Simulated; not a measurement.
# Al4Ag4, HSE06: a self-consistent calculation at fixed positions

Program: an electronic-structure code (development build), plane waves with its own PAW datasets. The cell is strained, with displaced atoms. It was generated, and needn't be a real material.

## Input

Lengths are in Å, energies in eV and positions fractional. Keys for the starting density, mixing and convergence are left out.

```yaml
crystal:
  lattice:
    - [4.530524, 2.612604, -0.033519]
    - [-1.50311, 2.600368, 0.00265]
    - [1.455708, 0.848637, 9.07784]
  atoms:
    - { symbol: Al, position: [0.131007, 0.490134, 0.106369] }
    - { symbol: Al, position: [0.584293, 0.966576, 0.120013] }
    - { symbol: Al, position: [0.354729, 0.87361, 0.832918] }
    - { symbol: Al, position: [0.885512, 0.555543, 0.87314] }
    - { symbol: Ag, position: [0.206056, 0.920447, 0.613608] }
    - { symbol: Ag, position: [0.595524, 0.43259, 0.603338] }
    - { symbol: Ag, position: [0.367395, 0.483957, 0.354112] }
    - { symbol: Ag, position: [0.946625, 0.081655, 0.392446] }
kpoints:
  mp_grid: { grid: [3, 4, 1], shift: [0, 0, 0] }
magnetization:
  spin_polarized: false
scf:
  occupations: { method: fermi_dirac, width: 0.0116 }
hamiltonian:
  pseudopotentials: { kind: paw }
  xc: hse06
basis:
  ecutwfc: 420
```

## Result

The hybrid ran on the mesh above. Its free energy and density were then corrected to a 4×6×2 mesh, by adding the change that a PBE run showed between the two meshes.

- Free energy: -32524.5100 eV per cell, -4065.5638 eV per atom (its zero depends on the PAW datasets)
- Valence electrons: 88
- k-points at the start of the run: 7
- Spin: not polarised

Electrons near each atom are the smooth valence density's integral over a sphere (radii in Å: Al 1.40, Ag 1.40). The spheres may overlap, only waves up to 11 Å⁻¹ are summed, and the values aren't ionic charges.

| Atom | Electrons |
|---|---|
| Al 1 | 1.98 |
| Al 2 | 1.96 |
| Al 3 | 2.23 |
| Al 4 | 1.98 |
| Ag 5 | 18.40 |
| Ag 6 | 18.30 |
| Ag 7 | 18.27 |
| Ag 8 | 18.19 |

Long-wave Fourier components of the smooth valence density, as its integral over the cell times exp(-iG·r), in electrons:

| h k l | d, Å | Re | Im |
|---|---|---|---|
| 0 0 1 | 9.088 | -46.3 | -2.18 |
| 1 0 0 | 5.148 | -4.64 | -13.9 |
| 1 0 1 | 4.862 | 0.88 | 1.54 |
| 0 0 2 | 4.544 | 5.54 | -0.29 |
| 1 0 -1 | 4.175 | 3.33 | 12.5 |
| 1 0 2 | 3.750 | 2.87 | 16.3 |
| 1 0 -2 | 3.143 | 3.13 | -6.94 |
| 0 0 3 | 3.030 | 27.7 | 5.75 |
| 0 1 0 | 3.003 | -2.14 | -5.92 |
| 0 1 1 | 2.853 | -6.15 | 8.57 |
| 0 1 -1 | 2.850 | 5.51 | 2.06 |
| 1 0 3 | 2.839 | -0.96 | -23.6 |
| 2 0 1 | 2.600 | 20.8 | -8.09 |
| 1 -1 0 | 2.596 | 18.6 | -4.53 |

This state isn't known to be the ground state.
